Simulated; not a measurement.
# Mn2S2, r2SCAN: a self-consistent calculation at fixed positions

Program: an electronic-structure code (development build), plane waves with its own PAW datasets. The cell is strained, with displaced atoms. It was generated, and needn't be a real material.

## Input

Lengths are in Å, energies in eV and positions fractional. Keys for the starting density, mixing and convergence are left out.

```yaml
crystal:
  lattice:
    - [-2.546961, -0.021847, 2.501805]
    - [2.649593, 0.03728, 2.604437]
    - [0.059127, 5.375341, 0.015433]
  atoms:
    - { symbol: Mn, position: [0.944273, 0.046005, 0.003102], spin: 4.5 }
    - { symbol: Mn, position: [0.549526, 0.490382, 0.469988], spin: -4.5 }
    - { symbol: S, position: [0.017816, 0.971957, 0.506974] }
    - { symbol: S, position: [0.516175, 0.469791, 0.980507] }
kpoints:
  mp_grid: { grid: [5, 5, 4], shift: [0.0, 0.0, 0.0] }
magnetization:
  spin_polarized: true
scf:
  occupations: { method: tetrahedron }
hamiltonian:
  pseudopotentials: { kind: paw }
  xc: r2scan
basis:
  ecutwfc: 500
```

## Result

- Free energy: -9623.4105 eV per cell, -2405.8526 eV per atom (its zero depends on the PAW datasets)
- Valence electrons: 42
- k-points at the start of the run: 51
- Spin: collinear
- Total spin moment of the cell: about 0.0 μB

Electrons near each atom are the smooth valence density's integral over a sphere (radii in Å: Mn 1.40, S 1.32). The spheres may overlap, only waves up to 11 Å⁻¹ are summed, and the values aren't ionic charges. The spin moments are the program's own, from other spheres that don't overlap.

| Atom | Electrons | Spin moment, μB |
|---|---|---|
| Mn 1 | 14.05 | 4.09 |
| Mn 2 | 13.90 | -4.30 |
| S 3 | 5.47 | -0.06 |
| S 4 | 5.55 | 0.07 |

Long-wave Fourier components of the smooth valence density, as its integral over the cell times exp(-iG·r), in electrons:

| h k l | d, Å | Re | Im |
|---|---|---|---|
| 0 0 1 | 5.374 | 0.20 | -1.91 |
| 0 1 0 | 3.714 | -0.44 | -4.05 |
| 1 0 0 | 3.569 | -0.14 | 7.35 |
| 0 1 1 | 3.084 | 14.6 | -1.90 |
| 0 1 -1 | 3.028 | 14.9 | -4.94 |
| 1 0 -1 | 2.989 | 13.4 | -0.42 |
| 1 0 1 | 2.958 | 14.6 | 2.45 |
| 0 0 2 | 2.687 | 22.8 | 3.51 |
| 1 -1 0 | 2.596 | 20.1 | 1.07 |
| 1 1 0 | 2.552 | 22.1 | -1.46 |
| 1 -1 -1 | 2.358 | -0.60 | 9.81 |
| 1 -1 1 | 2.318 | -1.44 | 6.81 |
| 1 1 1 | 2.310 | 0.01 | 1.15 |
| 1 1 -1 | 2.300 | 0.83 | 4.17 |

This state isn't known to be the ground state.
